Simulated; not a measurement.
# Fe2C2O6, r2SCAN: a self-consistent calculation at fixed positions

Program: an electronic-structure code (development build), plane waves with its own PAW datasets. The cell matches entry 5000036 of the Crystallography Open Database, at 1.024 times its volume per atom.

## Input

Lengths are in Å, energies in eV and positions fractional. Keys for the starting density, mixing and convergence are left out.

```yaml
crystal:
  lattice:
    - [2.36408346, 1.36490598, 5.16648682]
    - [-2.36408346, 1.36490598, 5.16648682]
    - [0.0, -2.72981195, 5.16648682]
  atoms:
    - { symbol: Fe, position: [0.0, 0.0, 0.0], spin: 4.0 }
    - { symbol: Fe, position: [0.5, 0.5, 0.5], spin: -4.0 }
    - { symbol: C, position: [0.25, 0.25, 0.25] }
    - { symbol: C, position: [0.75, 0.75, 0.75] }
    - { symbol: O, position: [0.52427, 0.97573, 0.25] }
    - { symbol: O, position: [0.25, 0.52427, 0.97573] }
    - { symbol: O, position: [0.97573, 0.25, 0.52427] }
    - { symbol: O, position: [0.47573, 0.02427, 0.75] }
    - { symbol: O, position: [0.75, 0.47573, 0.02427] }
    - { symbol: O, position: [0.02427, 0.75, 0.47573] }
kpoints:
  mp_grid: { grid: [5, 5, 5], shift: [0.5, 0.5, 0.5] }
magnetization:
  spin_polarized: true
scf:
  occupations: { method: cold, width: 0.0227 }
hamiltonian:
  pseudopotentials: { kind: paw }
  xc: r2scan
basis:
  ecutwfc: 500
```

## Result

- Free energy: -12885.2997 eV per cell, -1288.5300 eV per atom (its zero depends on the PAW datasets)
- Energy extrapolated to zero smearing: -12885.2997 eV per cell
- Valence electrons: 76
- k-points at the start of the run: 63 (the crystal's symmetry wasn't imposed)
- Spin: collinear
- Total spin moment of the cell: about 0.0 μB

Electrons near each atom are the smooth valence density's integral over a sphere (radii in Å: Fe 1.40, C 1.06, O 0.95). The spheres may overlap, only waves up to 11 Å⁻¹ are summed, and the values aren't ionic charges. The spin moments are the program's own, from other spheres that don't overlap.

| Atom | Electrons | Spin moment, μB |
|---|---|---|
| Fe 1 | 15.19 | 3.48 |
| Fe 2 | 15.19 | -3.48 |
| C 3 | 5.82 | 0.00 |
| C 4 | 5.82 | 0.00 |
| O 5 | 5.99 | 0.00 |
| O 6 | 5.98 | 0.00 |
| O 7 | 5.98 | 0.00 |
| O 8 | 5.99 | 0.00 |
| O 9 | 5.98 | 0.00 |
| O 10 | 5.98 | 0.00 |

Long-wave Fourier components of the smooth valence density, as its integral over the cell times exp(-iG·r), in electrons:

| h k l | d, Å | Re | Im |
|---|---|---|---|
| 0 1 0 | 3.959 | 0.03 | 0.00 |
| 1 0 0 | 3.959 | -0.03 | 0.00 |
| 1 1 0 | 3.620 | 13.2 | 0.00 |
| 0 1 1 | 3.620 | 13.0 | 0.00 |
| 1 0 1 | 3.620 | 13.0 | 0.00 |
| 1 1 2 | 2.814 | 31.3 | 0.00 |
| 1 2 1 | 2.814 | 31.5 | 0.00 |
| 2 1 1 | 2.814 | 31.5 | 0.00 |
| 2 2 2 | 2.583 | -6.62 | 0.00 |
| 1 2 2 | 2.471 | 0.04 | 0.00 |
| 2 1 2 | 2.471 | -0.04 | 0.00 |
| 0 1 -1 | 2.364 | 12.9 | 0.00 |
| 1 0 -1 | 2.364 | 12.9 | 0.00 |
| 1 -1 0 | 2.364 | 12.8 | 0.00 |

This state isn't known to be the ground state.
